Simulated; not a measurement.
# NdBaFe2O5, PBE: a self-consistent calculation at fixed positions

Program: an electronic-structure code (development build), plane waves with its own PAW datasets. The cell is strained, with displaced atoms. It was generated, and needn't be a real material.

## Input

Lengths are in Å, energies in eV and positions fractional. Keys for the starting density, mixing and convergence are left out.

```yaml
crystal:
  lattice:
    - [4.035351, 0.009395, 0.007084]
    - [0.009381, 4.048516, -0.010125]
    - [0.013663, -0.019559, 7.721869]
  atoms:
    - { symbol: Nd, position: [0.986924, 0.010915, 0.50168] }
    - { symbol: Ba, position: [0.002417, 0.002902, 0.00643] }
    - { symbol: Fe, position: [0.500614, 0.504694, 0.262529] }
    - { symbol: Fe, position: [0.49192, 0.501247, 0.746838] }
    - { symbol: O, position: [0.483759, 0.49341, 0.00629] }
    - { symbol: O, position: [0.498068, 0.991721, 0.299262] }
    - { symbol: O, position: [0.505865, 0.988027, 0.702228] }
    - { symbol: O, position: [0.983596, 0.509985, 0.304932] }
    - { symbol: O, position: [0.004857, 0.488443, 0.689325] }
kpoints:
  mp_grid: { grid: [5, 5, 3], shift: [0.5, 0.5, 0.5] }
magnetization:
  spin_polarized: false
scf:
  occupations: { method: fermi_dirac }
  lower_state_search: "off"
hamiltonian:
  pseudopotentials: { kind: paw }
  xc: pbe
basis:
  ecutwfc: 420
```

## Result

- Free energy: -25082.0826 eV per cell, -2786.8981 eV per atom (its zero depends on the PAW datasets)
- Energy extrapolated to zero smearing: -25081.6666 eV per cell
- Valence electrons: 86
- k-points at the start of the run: 38
- Spin: not polarised

Electrons near each atom are the smooth valence density's integral over a sphere (radii in Å: Nd 1.40, Ba 1.40, Fe 1.40, O 0.95). The spheres may overlap, only waves up to 11 Å⁻¹ are summed, and the values aren't ionic charges.

| Atom | Electrons |
|---|---|
| Nd 1 | 11.44 |
| Ba 2 | 7.35 |
| Fe 3 | 15.90 |
| Fe 4 | 15.80 |
| O 5 | 5.61 |
| O 6 | 5.61 |
| O 7 | 5.60 |
| O 8 | 5.61 |
| O 9 | 5.60 |

Long-wave Fourier components of the smooth valence density, as the integral over the cell of the density times exp(-iG·r), in electrons:

| h k l | d, Å | Re | Im |
|---|---|---|---|
| 0 0 1 | 7.722 | -7.19 | -0.45 |
| 0 1 0 | 4.048 | -17.1 | 0.17 |
| 1 0 0 | 4.035 | -17.1 | 0.01 |
| 0 0 2 | 3.861 | -22.7 | 0.31 |
| 0 1 -1 | 3.593 | -7.37 | -0.05 |
| 1 0 1 | 3.582 | -6.60 | -1.36 |
| 0 1 1 | 3.578 | -5.80 | 0.20 |
| 1 0 -1 | 3.571 | -8.66 | -1.39 |
| 1 1 0 | 2.865 | 18.3 | -0.10 |
| 1 -1 0 | 2.851 | 18.3 | 2.53 |
| 0 1 -2 | 2.801 | 26.1 | -0.48 |
| 1 0 2 | 2.795 | 26.6 | -1.43 |
| 0 1 2 | 2.787 | 25.2 | -2.47 |
| 1 0 -2 | 2.785 | 27.1 | 1.79 |

This state isn't known to be the ground state. Spin polarisation was switched off, and a magnetic state may lie much lower.
